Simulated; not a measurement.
# Si2Rh4Ce2, r2SCAN: a self-consistent calculation at fixed positions

Program: an electronic-structure code (development build), plane waves with its own PAW datasets. The cell is strained, with displaced atoms. It was generated, and needn't be a real material.

## Input

Lengths are in Å, energies in eV and positions fractional. Keys for the starting density, mixing and convergence are left out.

```yaml
crystal:
  lattice:
    - [3.916954, -0.096623, 0.058126]
    - [2.170428, -8.879358, -0.175955]
    - [-0.058502, -0.094068, -4.048621]
  atoms:
    - { symbol: Si, position: [0.306799, 0.364628, 0.804215] }
    - { symbol: Si, position: [0.682124, 0.624759, 0.249949] }
    - { symbol: Rh, position: [0.721354, 0.495082, 0.74597] }
    - { symbol: Rh, position: [0.300787, 0.452373, 0.24963] }
    - { symbol: Ce, position: [0.07752, 0.78965, 0.7598] }
    - { symbol: Ce, position: [0.904788, 0.199303, 0.230926] }
    - { symbol: Rh, position: [0.487597, 0.07796, 0.769012] }
    - { symbol: Rh, position: [0.572066, 0.897391, 0.264515] }
kpoints:
  mp_grid: { grid: [5, 2, 5], shift: [0.5, 0.5, 0.0] }
magnetization:
  spin_polarized: true
scf:
  occupations: { method: fermi_dirac }
hamiltonian:
  pseudopotentials: { kind: paw }
  xc: r2scan
basis:
  ecutwfc: 500
```

## Result

- Free energy: -40124.9874 eV per cell, -5015.6234 eV per atom (its zero depends on the PAW datasets)
- Energy extrapolated to zero smearing: -40124.8721 eV per cell
- Valence electrons: 100
- k-points at the start of the run: 25
- Spin: collinear
- Total spin moment of the cell: about 1.4 μB

Electrons near each atom are the smooth valence density's integral over a sphere (radii in Å: Si 1.40, Rh 1.40, Ce 1.40). The spheres may overlap, only waves up to 11 Å⁻¹ are summed, and the values aren't ionic charges. The spin moments are the program's own, from other spheres that don't overlap.

| Atom | Electrons | Spin moment, μB |
|---|---|---|
| Si 1 | 4.84 | 0.00 |
| Si 2 | 3.95 | 0.00 |
| Rh 3 | 16.86 | 0.00 |
| Rh 4 | 16.96 | -0.01 |
| Ce 5 | 9.39 | 0.65 |
| Ce 6 | 9.40 | 0.63 |
| Rh 7 | 16.46 | -0.07 |
| Rh 8 | 16.52 | -0.06 |

Long-wave Fourier components of the smooth valence density, as its integral over the cell times exp(-iG·r), in electrons:

| h k l | d, Å | Re | Im |
|---|---|---|---|
| 0 1 0 | 8.816 | -3.20 | -3.09 |
| 0 2 0 | 4.408 | 23.3 | 9.42 |
| 0 0 1 | 4.044 | 2.03 | -0.12 |
| 1 1 0 | 3.860 | -13.5 | 3.77 |
| 1 0 0 | 3.780 | -20.9 | 5.58 |
| 0 1 1 | 3.744 | 1.27 | -2.02 |
| 0 1 -1 | 3.611 | -0.23 | -2.37 |
| 1 2 0 | 3.334 | -16.6 | 0.28 |
| 1 -1 0 | 3.184 | -6.50 | 1.96 |
| 0 2 1 | 3.053 | 17.3 | 2.58 |
| 0 3 0 | 2.939 | -24.8 | -10.5 |
| 0 2 -1 | 2.912 | -18.0 | -6.09 |
| 1 1 -1 | 2.821 | -6.97 | -0.89 |
| 1 0 -1 | 2.818 | 8.86 | -1.70 |

This state isn't known to be the ground state. An open f shell has many self-consistent states, and a run often ends in a higher one.
